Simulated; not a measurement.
# Mn4Nd2Si4, PBE: a self-consistent calculation at fixed positions

Program: an electronic-structure code (development build), plane waves with its own PAW datasets. The cell matches entry 1538707 of the Crystallography Open Database, at 1.026 times its volume per atom.

## Input

Lengths are in Å, energies in eV and positions fractional. Keys for the starting density, mixing and convergence are left out.

```yaml
crystal:
  lattice:
    - [0.0, 0.0, 10.6336442]
    - [-4.04990338, 4.04990338, 0.0]
    - [2.02495169, 2.02495169, -5.3168221]
  atoms:
    - { symbol: Mn, position: [0.0, 0.75, 0.5], spin: 4.5 }
    - { symbol: Mn, position: [0.5, 0.25, 0.5], spin: 4.5 }
    - { symbol: Mn, position: [0.0, 0.25, 0.5], spin: 4.5 }
    - { symbol: Mn, position: [0.5, 0.75, 0.5], spin: 4.5 }
    - { symbol: Nd, position: [0.0, 0.0, 0.0], spin: 3.0 }
    - { symbol: Nd, position: [0.5, 0.5, 0.0], spin: 3.0 }
    - { symbol: Si, position: [0.378, 0.0, 0.0], spin: 0.0 }
    - { symbol: Si, position: [0.878, 0.5, 0.0], spin: 0.0 }
    - { symbol: Si, position: [0.122, 0.5, 0.0], spin: 0.0 }
    - { symbol: Si, position: [0.622, 0.0, 0.0], spin: 0.0 }
kpoints:
  mp_grid: { grid: [4, 3, 6], shift: [0.5, 0.0, 0.5] }
magnetization:
  spin_polarized: true
scf:
  occupations: { method: gaussian, width: 0.0109 }
hamiltonian:
  pseudopotentials: { kind: paw }
  xc: pbe
basis:
  ecutwfc: 420
```

## Result

- Free energy: -32805.8207 eV per cell, -3280.5821 eV per atom (its zero depends on the PAW datasets)
- Energy extrapolated to zero smearing: -32805.8205 eV per cell
- Valence electrons: 104
- k-points at the start of the run: 36 (the crystal's symmetry wasn't imposed)
- Spin: collinear
- Total spin moment of the cell: about 1.7 μB

Electrons near each atom are the smooth valence density's integral over a sphere (radii in Å: Mn 1.40, Nd 1.40, Si 1.40). The spheres may overlap, only waves up to 11 Å⁻¹ are summed, and the values aren't ionic charges. The spin moments are the program's own, from other spheres that don't overlap.

| Atom | Electrons | Spin moment, μB |
|---|---|---|
| Mn 1 | 14.58 | 2.15 |
| Mn 2 | 14.58 | 2.15 |
| Mn 3 | 14.58 | 2.15 |
| Mn 4 | 14.58 | 2.15 |
| Nd 5 | 11.54 | -3.23 |
| Nd 6 | 11.54 | -3.23 |
| Si 7 | 3.59 | -0.08 |
| Si 8 | 3.59 | -0.08 |
| Si 9 | 3.59 | -0.08 |
| Si 10 | 3.59 | -0.08 |

Long-wave Fourier components of the smooth valence density, as its integral over the cell times exp(-iG·r), in electrons:

| h k l | d, Å | Re | Im |
|---|---|---|---|
| 2 0 -1 | 5.317 | -31.2 | 0.00 |
| 1 1 0 | 3.785 | 11.6 | 0.00 |
| 1 1 -1 | 3.785 | 11.6 | 0.00 |
| 1 -1 0 | 3.785 | 11.6 | 0.00 |
| 1 -1 -1 | 3.785 | 11.6 | 0.00 |
| 0 0 1 | 2.864 | -24.3 | 0.00 |
| 0 2 0 | 2.864 | -24.3 | 0.00 |
| 3 1 -2 | 2.667 | 13.1 | 0.00 |
| 3 1 -1 | 2.667 | 13.1 | 0.00 |
| 3 -1 -2 | 2.667 | 13.1 | 0.00 |
| 3 -1 -1 | 2.667 | 13.1 | 0.00 |
| 4 0 -2 | 2.658 | 46.2 | 0.00 |
| 2 0 0 | 2.521 | 46.9 | 0.00 |
| 2 0 -2 | 2.521 | 46.9 | 0.00 |

This state isn't known to be the ground state. An open f shell has many self-consistent states, and a run often ends in a higher one.
